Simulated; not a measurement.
# Al4Ho2, PBEsol: a self-consistent calculation at fixed positions

Program: an electronic-structure code (development build), plane waves with its own PAW datasets. The cell is a known structure type with other elements put in, at an estimated volume. It was generated, and needn't be a real material.

## Input

Lengths are in Å, energies in eV and positions fractional. Keys for the starting density, mixing and convergence are left out.

```yaml
crystal:
  lattice:
    - [0.0, 3.917002, 3.917002]
    - [3.917002, 0.0, 3.917002]
    - [3.917002, 3.917002, 0.0]
  atoms:
    - { symbol: Al, position: [0.625, 0.625, 0.625] }
    - { symbol: Al, position: [0.125, 0.625, 0.625] }
    - { symbol: Al, position: [0.625, 0.625, 0.125] }
    - { symbol: Al, position: [0.625, 0.125, 0.625] }
    - { symbol: Ho, position: [0.0, 0.0, 0.0] }
    - { symbol: Ho, position: [0.25, 0.25, 0.25] }
kpoints:
  mp_grid: { grid: [4, 4, 4], shift: [0.0, 0.0, 0.0] }
magnetization:
  spin_polarized: false
scf:
  occupations: { method: fermi_dirac }
  lower_state_search: "off"
hamiltonian:
  pseudopotentials: { kind: paw }
  xc: pbesol
basis:
  ecutwfc: 420
```

## Result

- Free energy: -24512.9828 eV per cell, -4085.4971 eV per atom (its zero depends on the PAW datasets)
- Energy extrapolated to zero smearing: -24512.3177 eV per cell
- Valence electrons: 54
- k-points at the start of the run: 8
- Spin: not polarised

Electrons near each atom are the smooth valence density's integral over a sphere (radii in Å: Al 1.40, Ho 1.40). The spheres may overlap, only waves up to 11 Å⁻¹ are summed, and the values aren't ionic charges.

| Atom | Electrons |
|---|---|
| Al 1 | 2.16 |
| Al 2 | 2.16 |
| Al 3 | 2.16 |
| Al 4 | 2.16 |
| Ho 5 | 19.02 |
| Ho 6 | 19.02 |

Long-wave Fourier components of the smooth valence density, as its integral over the cell times exp(-iG·r), in electrons:

| h k l | d, Å | Re | Im |
|---|---|---|---|
| 0 0 1 | 4.523 | 14.7 | -14.7 |
| 0 1 0 | 4.523 | 14.7 | -14.7 |
| 1 0 0 | 4.523 | 14.7 | -14.7 |
| 1 1 1 | 4.523 | 14.7 | 14.7 |
| 0 1 -1 | 2.770 | 25.6 | 0.00 |
| 1 0 -1 | 2.770 | 25.6 | 0.00 |
| 1 1 2 | 2.770 | 25.6 | 0.00 |
| 1 -1 0 | 2.770 | 25.6 | 0.00 |
| 1 2 1 | 2.770 | 25.6 | 0.00 |
| 2 1 1 | 2.770 | 25.6 | 0.00 |
| 0 1 2 | 2.362 | 11.3 | 11.3 |
| 0 2 1 | 2.362 | 11.3 | 11.3 |
| 1 0 2 | 2.362 | 11.3 | 11.3 |
| 1 1 -1 | 2.362 | 11.3 | -11.3 |

This state isn't known to be the ground state.
